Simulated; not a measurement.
# C2NH7, r2SCAN: a self-consistent calculation at fixed positions

Program: an electronic-structure code (development build), plane waves with its own PAW datasets. The system is an isolated atom, molecule or cluster in a periodic box.

## Input

Lengths are in Å, energies in eV and positions fractional. Keys for the starting density, mixing and convergence are left out.

```yaml
crystal:
  lattice:
    - [11.73247, 0.0, 0.0]
    - [0.0, 13.662298, 0.0]
    - [0.0, 0.0, 12.116126]
  atoms:
    - { symbol: C, position: [0.459641955, 0.589631632, 0.518631636] }
    - { symbol: C, position: [0.519981289, 0.492863163, 0.523346515] }
    - { symbol: "N", position: [0.446594178, 0.421408438, 0.481038165] }
    - { symbol: H, position: [0.408208912, 0.602077876, 0.588442585] }
    - { symbol: H, position: [0.531742373, 0.649451446, 0.525601321] }
    - { symbol: H, position: [0.413610011, 0.599851896, 0.444942172] }
    - { symbol: H, position: [0.591791088, 0.49920349, 0.481737046] }
    - { symbol: H, position: [0.538396214, 0.470480468, 0.604716967] }
    - { symbol: H, position: [0.438981517, 0.429871795, 0.395283033] }
    - { symbol: H, position: [0.476120181, 0.350548554, 0.490981821] }
kpoints:
  mp_grid: { grid: [1, 1, 1], shift: [0.0, 0.0, 0.0] }
magnetization:
  spin_polarized: false
scf:
  occupations: { method: fermi_dirac }
  lower_state_search: "off"
hamiltonian:
  pseudopotentials: { kind: paw }
  xc: r2scan
basis:
  ecutwfc: 500
```

## Result

- Free energy: -1000.7638 eV per cell, -100.0764 eV per atom (its zero depends on the PAW datasets)
- Energy extrapolated to zero smearing: -1000.7638 eV per cell
- Valence electrons: 20
- k-points at the start of the run: 1
- Spin: not polarised

Electrons near each atom are the smooth valence density's integral over a sphere (radii in Å: C 1.06, N 1.02, H 0.66). The spheres may overlap, only waves up to 11 Å⁻¹ are summed, and the values aren't ionic charges.

| Atom | Electrons |
|---|---|
| C 1 | 4.67 |
| C 2 | 5.07 |
| N 3 | 5.53 |
| H 4 | 0.93 |
| H 5 | 0.79 |
| H 6 | 0.93 |
| H 7 | 1.05 |
| H 8 | 0.94 |
| H 9 | 0.92 |
| H 10 | 0.94 |

Long-wave Fourier components of the smooth valence density, as its integral over the cell times exp(-iG·r), in electrons:

| h k l | d, Å | Re | Im |
|---|---|---|---|
| 0 1 0 | 13.662 | -17.1 | 0.15 |
| 0 0 1 | 12.116 | -18.7 | 0.67 |
| 1 0 0 | 11.732 | -18.3 | -2.77 |
| 0 1 1 | 9.065 | 15.1 | -0.74 |
| 0 1 -1 | 9.065 | 16.9 | 0.48 |
| 1 1 0 | 8.901 | 15.6 | 2.06 |
| 1 -1 0 | 8.901 | 15.7 | 2.25 |
| 1 0 1 | 8.428 | 16.9 | 1.93 |
| 1 0 -1 | 8.428 | 17.5 | 3.23 |
| 1 1 1 | 7.173 | -13.5 | -1.03 |
| 1 1 -1 | 7.173 | -15.7 | -2.82 |
| 1 -1 1 | 7.173 | -15.2 | -1.78 |
| 1 -1 -1 | 7.173 | -14.3 | -2.40 |
| 0 2 0 | 6.831 | 10.1 | 0.26 |

This state isn't known to be the ground state.
